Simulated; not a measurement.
# Bi2Si2Ba, a composed functional: a self-consistent calculation at fixed positions

Program: an electronic-structure code (development build), plane waves with its own PAW datasets. The cell is a known structure type with other elements put in, then strained and with its atoms displaced. It was generated, and needn't be a real material.

## Input

Lengths are in Å, energies in eV and positions fractional. Keys for the starting density, mixing and convergence are left out.

```yaml
crystal:
  lattice:
    - [2.544666, 4.342218, -0.016194]
    - [-2.455652, 4.290826, -0.022211]
    - [0.010218, -0.037653, 8.423028]
  atoms:
    - { symbol: Bi, position: [0.329963, 0.333366, 0.636216] }
    - { symbol: Bi, position: [0.660977, 0.673759, 0.364841] }
    - { symbol: Si, position: [0.340368, 0.322403, 0.265367] }
    - { symbol: Si, position: [0.645187, 0.658979, 0.72182] }
    - { symbol: Ba, position: [0.003288, 0.032199, 0.997144] }
kpoints:
  mp_grid: { grid: [3, 3, 1], shift: [0, 0, 0] }
magnetization:
  spin_polarized: false
scf:
  occupations: { method: cold, width: 0.0307 }
hamiltonian:
  pseudopotentials: { kind: paw }
  xc: { preset: r2scan0, exx: 0.392 }
basis:
  ecutwfc: 500
```

## Result

The hybrid ran on the mesh above. Its free energy and density were then corrected to a 4×4×2 mesh, by adding the change that an r2SCAN run showed between the two meshes.

- Free energy: -32055.7018 eV per cell, -6411.1404 eV per atom (its zero depends on the PAW datasets)
- Valence electrons: 48
- k-points at the start of the run: 5
- Spin: not polarised

Electrons near each atom are the smooth valence density's integral over a sphere (radii in Å: Bi 1.40, Si 1.40, Ba 1.40). The spheres may overlap, only waves up to 11 Å⁻¹ are summed, and the values aren't ionic charges.

| Atom | Electrons |
|---|---|
| Bi 1 | 12.76 |
| Bi 2 | 12.75 |
| Si 3 | 2.91 |
| Si 4 | 2.94 |
| Ba 5 | 7.27 |

Long-wave Fourier components of the smooth valence density, as its integral over the cell times exp(-iG·r), in electrons:

| h k l | d, Å | Re | Im |
|---|---|---|---|
| 0 0 1 | 8.423 | -10.5 | 0.18 |
| 1 0 0 | 4.365 | -7.83 | -0.56 |
| 1 1 0 | 4.316 | -7.43 | -1.48 |
| 0 1 0 | 4.288 | -6.98 | -1.04 |
| 0 0 2 | 4.211 | -1.52 | -0.11 |
| 1 0 -1 | 3.879 | 1.84 | -0.37 |
| 1 0 1 | 3.872 | 21.6 | 0.22 |
| 1 1 -1 | 3.855 | 21.0 | -1.15 |
| 0 1 -1 | 3.832 | 1.27 | -0.88 |
| 1 1 1 | 3.827 | 2.01 | -0.49 |
| 0 1 1 | 3.811 | 20.9 | -1.67 |
| 1 0 -2 | 3.034 | 18.9 | 0.28 |
| 1 1 -2 | 3.028 | -7.81 | -0.99 |
| 1 0 2 | 3.027 | -7.59 | -0.04 |

This state isn't known to be the ground state.
